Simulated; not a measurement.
# Te6Ta4, a composed functional: a self-consistent calculation at fixed positions

Program: an electronic-structure code (development build), plane waves with its own PAW datasets. The cell is strained, with displaced atoms. It was generated, and needn't be a real material.

## Input

Lengths are in Å, energies in eV and positions fractional. Keys for the starting density, mixing and convergence are left out.

```yaml
crystal:
  lattice:
    - [0.004627, 3.545641, 0.002901]
    - [0.368823, -1.766336, 7.323231]
    - [10.366, -1.759269, -0.008398]
  atoms:
    - { symbol: Te, position: [0.122897, 0.248351, 0.979767] }
    - { symbol: Te, position: [0.912114, 0.766564, 0.017311] }
    - { symbol: Ta, position: [0.271168, 0.099905, 0.374248] }
    - { symbol: Ta, position: [0.812004, 0.946397, 0.611142] }
    - { symbol: Ta, position: [0.396871, 0.984361, 0.845788] }
    - { symbol: Ta, position: [0.648404, 0.029376, 0.155175] }
    - { symbol: Te, position: [0.206839, 0.674929, 0.720287] }
    - { symbol: Te, position: [0.843788, 0.360852, 0.288119] }
    - { symbol: Te, position: [0.429754, 0.217654, 0.635214] }
    - { symbol: Te, position: [0.584019, 0.794787, 0.367859] }
kpoints:
  mp_grid: { grid: [3, 2, 1], shift: [0, 0, 0] }
magnetization:
  spin_polarized: false
scf:
  occupations: { method: gaussian, width: 0.024 }
hamiltonian:
  pseudopotentials: { kind: paw }
  xc:
    exchange: pbe
    correlation: pbe
    exx: { coeff: 0.157, omega: 0.208 }
basis:
  ecutwfc: 420
```

## Result

The hybrid ran on the mesh above. Its free energy and density were then corrected to a 5×3×2 mesh, by adding the change that a PBE run showed between the two meshes.

- Free energy: -81629.8402 eV per cell, -8162.9840 eV per atom (its zero depends on the PAW datasets)
- Valence electrons: 148
- k-points at the start of the run: 4
- Spin: not polarised

Electrons near each atom are the smooth valence density's integral over a sphere (radii in Å: Te 1.40, Ta 1.40). The spheres may overlap, only waves up to 11 Å⁻¹ are summed, and the values aren't ionic charges.

| Atom | Electrons |
|---|---|
| Te 1 | 14.14 |
| Te 2 | 14.16 |
| Ta 3 | 11.21 |
| Ta 4 | 11.23 |
| Ta 5 | 11.13 |
| Ta 6 | 11.06 |
| Te 7 | 14.21 |
| Te 8 | 14.24 |
| Te 9 | 14.36 |
| Te 10 | 14.24 |

Long-wave Fourier components of the smooth valence density, as its integral over the cell times exp(-iG·r), in electrons:

| h k l | d, Å | Re | Im |
|---|---|---|---|
| 0 0 1 | 10.355 | -0.68 | -0.22 |
| 0 1 0 | 7.325 | 35.3 | -2.48 |
| 0 1 1 | 6.126 | -10.1 | 3.38 |
| 0 1 -1 | 5.844 | 6.86 | -0.60 |
| 0 0 2 | 5.178 | -6.95 | 1.96 |
| 0 1 2 | 4.331 | 3.88 | -2.19 |
| 0 1 -2 | 4.132 | 10.7 | 1.36 |
| 0 2 0 | 3.663 | -25.1 | 1.50 |
| 0 2 1 | 3.508 | 9.54 | -1.95 |
| 0 0 3 | 3.452 | 43.7 | 0.51 |
| 1 0 0 | 3.409 | -1.81 | -1.42 |
| 1 -1 -1 | 3.403 | -7.41 | -0.34 |
| 0 2 -1 | 3.400 | -18.8 | 3.50 |
| 1 -1 0 | 3.393 | -5.03 | 0.21 |

This state isn't known to be the ground state.
